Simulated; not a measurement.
# Te6As4, a composed functional: a self-consistent calculation at fixed positions

Program: an electronic-structure code (development build), plane waves with its own PAW datasets. The cell is strained, with displaced atoms. It was generated, and needn't be a real material.

## Input

Lengths are in Å, energies in eV and positions fractional. Keys for the starting density, mixing and convergence are left out.

```yaml
crystal:
  lattice:
    - [-0.003807, 3.990577, -0.001529]
    - [7.14303, -2.002102, 0.016134]
    - [0.835999, 0.002935, -9.662142]
  atoms:
    - { symbol: Te, position: [0.39927, 0.767498, 0.954496] }
    - { symbol: Te, position: [0.631701, 0.256992, 0.039703] }
    - { symbol: Te, position: [0.744819, 0.547307, 0.673506] }
    - { symbol: Te, position: [0.202471, 0.448708, 0.332563] }
    - { symbol: As, position: [0.631855, 0.23428, 0.554576] }
    - { symbol: As, position: [0.348647, 0.747789, 0.435046] }
    - { symbol: Te, position: [0.029354, 0.06161, 0.720768] }
    - { symbol: Te, position: [0.958796, 0.923928, 0.281572] }
    - { symbol: As, position: [0.216335, 0.403917, 0.853759] }
    - { symbol: As, position: [0.828302, 0.589884, 0.13503] }
kpoints:
  mp_grid: { grid: [5, 3, 2], shift: [0.5, 0.5, 0.0] }
magnetization:
  spin_polarized: false
scf:
  occupations: { method: gaussian, width: 0.0259 }
  lower_state_search: "off"
hamiltonian:
  pseudopotentials: { kind: paw }
  xc: { exchange: { rpw86: 0.78, rpbe: 0.22 }, correlation: pbe }
basis:
  ecutwfc: 420
```

## Result

- Free energy: -61662.2914 eV per cell, -6166.2291 eV per atom (its zero depends on the PAW datasets)
- Energy extrapolated to zero smearing: -61662.2914 eV per cell
- Valence electrons: 156
- k-points at the start of the run: 16
- Spin: not polarised

Electrons near each atom are the smooth valence density's integral over a sphere (radii in Å: Te 1.40, As 1.40). The spheres may overlap, only waves up to 11 Å⁻¹ are summed, and the values aren't ionic charges.

| Atom | Electrons |
|---|---|
| Te 1 | 14.04 |
| Te 2 | 14.12 |
| Te 3 | 14.14 |
| Te 4 | 14.20 |
| As 5 | 13.86 |
| As 6 | 14.02 |
| Te 7 | 14.05 |
| Te 8 | 14.08 |
| As 9 | 13.94 |
| As 10 | 13.95 |

Long-wave Fourier components of the smooth valence density, as its integral over the cell times exp(-iG·r), in electrons:

| h k l | d, Å | Re | Im |
|---|---|---|---|
| 0 0 1 | 9.664 | 0.44 | 0.61 |
| 0 1 0 | 7.116 | -22.1 | 0.40 |
| 0 1 1 | 5.975 | 11.2 | 1.18 |
| 0 1 -1 | 5.513 | -23.8 | -0.81 |
| 0 0 2 | 4.832 | -1.95 | 2.49 |
| 0 1 2 | 4.163 | -15.2 | -1.10 |
| 0 1 -2 | 3.850 | 10.1 | -1.68 |
| 1 -1 0 | 3.844 | -2.79 | -0.20 |
| 1 0 0 | 3.840 | 1.63 | 0.94 |
| 1 -1 -1 | 3.599 | 1.37 | -7.23 |
| 1 0 1 | 3.598 | -3.35 | -3.51 |
| 0 2 0 | 3.558 | -3.16 | 2.82 |
| 1 -1 1 | 3.545 | -2.21 | 4.78 |
| 1 0 -1 | 3.541 | -2.49 | 7.47 |

This state isn't known to be the ground state.
